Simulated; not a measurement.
# V2P2, PBE: a self-consistent calculation at fixed positions

Program: an electronic-structure code (development build), plane waves with its own PAW datasets. The cell is strained, with displaced atoms. It was generated, and needn't be a real material.

## Input

Lengths are in Å, energies in eV and positions fractional. Keys for the starting density, mixing and convergence are left out.

```yaml
crystal:
  lattice:
    - [1.550864, 2.699388, -0.036292]
    - [-1.574779, 2.713195, -0.008337]
    - [-0.054678, -0.050399, 6.111219]
  atoms:
    - { symbol: V, position: [0.009341, 0.043019, 0.009488] }
    - { symbol: V, position: [0.061837, 0.995584, 0.505383] }
    - { symbol: P, position: [0.259181, 0.356428, 0.244044] }
    - { symbol: P, position: [0.731393, 0.579533, 0.742649] }
kpoints:
  mp_grid: { grid: [7, 7, 3], shift: [0.5, 0.5, 0.0] }
magnetization:
  spin_polarized: false
scf:
  occupations: { method: fermi_dirac, width: 0.0379 }
  lower_state_search: "off"
hamiltonian:
  pseudopotentials: { kind: paw }
  xc: pbe
basis:
  ecutwfc: 420
```

## Result

- Free energy: -7338.2654 eV per cell, -1834.5664 eV per atom (its zero depends on the PAW datasets)
- Energy extrapolated to zero smearing: -7338.2615 eV per cell
- Valence electrons: 36
- k-points at the start of the run: 74
- Spin: not polarised

Electrons near each atom are the smooth valence density's integral over a sphere (radii in Å: V 1.40, P 1.39). The spheres may overlap, only waves up to 11 Å⁻¹ are summed, and the values aren't ionic charges.

| Atom | Electrons |
|---|---|
| V 1 | 12.91 |
| V 2 | 12.87 |
| P 3 | 5.29 |
| P 4 | 5.21 |

Long-wave Fourier components of the smooth valence density, as the integral over the cell of the density times exp(-iG·r), in electrons:

| h k l | d, Å | Re | Im |
|---|---|---|---|
| 0 0 1 | 6.110 | -0.05 | -0.30 |
| 0 0 2 | 3.055 | 13.1 | -1.97 |
| 0 1 0 | 2.717 | 13.1 | -2.37 |
| 1 1 0 | 2.706 | 13.0 | -5.69 |
| 1 0 0 | 2.696 | 14.6 | -3.41 |
| 1 1 -1 | 2.490 | -1.59 | 0.00 |
| 0 1 1 | 2.489 | -1.69 | -2.68 |
| 1 0 -1 | 2.488 | 2.63 | 2.51 |
| 0 1 -1 | 2.476 | 1.16 | -1.71 |
| 1 1 1 | 2.459 | 1.61 | 0.56 |
| 1 0 1 | 2.445 | -1.43 | 1.89 |
| 1 0 -2 | 2.046 | 11.4 | -1.48 |
| 1 1 -2 | 2.042 | 11.7 | -2.80 |
| 0 1 2 | 2.038 | 11.7 | -2.26 |

This state isn't known to be the ground state.
